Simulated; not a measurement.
# Sb2Yb2Pd, PBE: a self-consistent calculation at fixed positions

Program: an electronic-structure code (development build), plane waves with its own PAW datasets. The cell is a crystal's, with a point defect. It was generated, and needn't be a real material.

## Input

Lengths are in Å, energies in eV and positions fractional. Keys for the starting density, mixing and convergence are left out.

```yaml
crystal:
  lattice:
    - [-3.246213, 6.342645, 3.264859]
    - [3.197268, 0.003839, 3.208235]
    - [3.210605, 3.158268, -0.009498]
  atoms:
    - { symbol: Sb, position: [0.262693, 0.758664, 0.507041] }
    - { symbol: Sb, position: [0.748227, 0.240303, 0.527453] }
    - { symbol: Yb, position: [0.990313, 0.990651, 0.028665] }
    - { symbol: Yb, position: [0.49654, 0.506267, 0.015009] }
    - { symbol: Pd, position: [0.631616, 0.88556, 0.231455] }
kpoints:
  mp_grid: { grid: [3, 5, 5], shift: [0.5, 0.5, 0.5] }
magnetization:
  spin_polarized: false
scf:
  occupations: { method: fermi_dirac }
  lower_state_search: "off"
hamiltonian:
  pseudopotentials: { kind: paw }
  xc: pbe
basis:
  ecutwfc: 420
```

## Result

- Free energy: -47535.8048 eV per cell, -9507.1610 eV per atom (its zero depends on the PAW datasets)
- Energy extrapolated to zero smearing: -47535.6422 eV per cell
- Valence electrons: 96
- k-points at the start of the run: 38
- Spin: not polarised

Electrons near each atom are the smooth valence density's integral over a sphere (radii in Å: Sb 1.40, Yb 1.40, Pd 1.40). The spheres may overlap, only waves up to 11 Å⁻¹ are summed, and the values aren't ionic charges.

| Atom | Electrons |
|---|---|
| Sb 1 | 13.20 |
| Sb 2 | 13.28 |
| Yb 3 | 22.00 |
| Yb 4 | 22.12 |
| Pd 5 | 17.60 |

Long-wave Fourier components of the smooth valence density, as its integral over the cell times exp(-iG·r), in electrons:

| h k l | d, Å | Re | Im |
|---|---|---|---|
| 1 0 0 | 7.447 | -12.6 | 13.1 |
| 0 1 0 | 3.866 | 11.6 | 10.9 |
| 0 1 1 | 3.860 | 10.3 | -8.98 |
| 1 0 1 | 3.822 | 8.41 | 9.56 |
| 2 0 0 | 3.723 | 14.6 | -8.98 |
| 0 0 1 | 3.700 | 17.1 | -16.1 |
| 1 1 1 | 3.686 | 15.7 | 13.2 |
| 1 -1 0 | 3.680 | 15.4 | 15.4 |
| 1 1 0 | 3.227 | 40.5 | 2.48 |
| 1 -1 -1 | 3.216 | 40.1 | 8.19 |
| 2 0 1 | 3.164 | 39.8 | -5.52 |
| 1 0 -1 | 2.965 | -7.90 | -4.53 |
| 2 1 1 | 2.934 | -6.88 | -6.53 |
| 2 -1 0 | 2.925 | -7.67 | -8.22 |

This state isn't known to be the ground state.
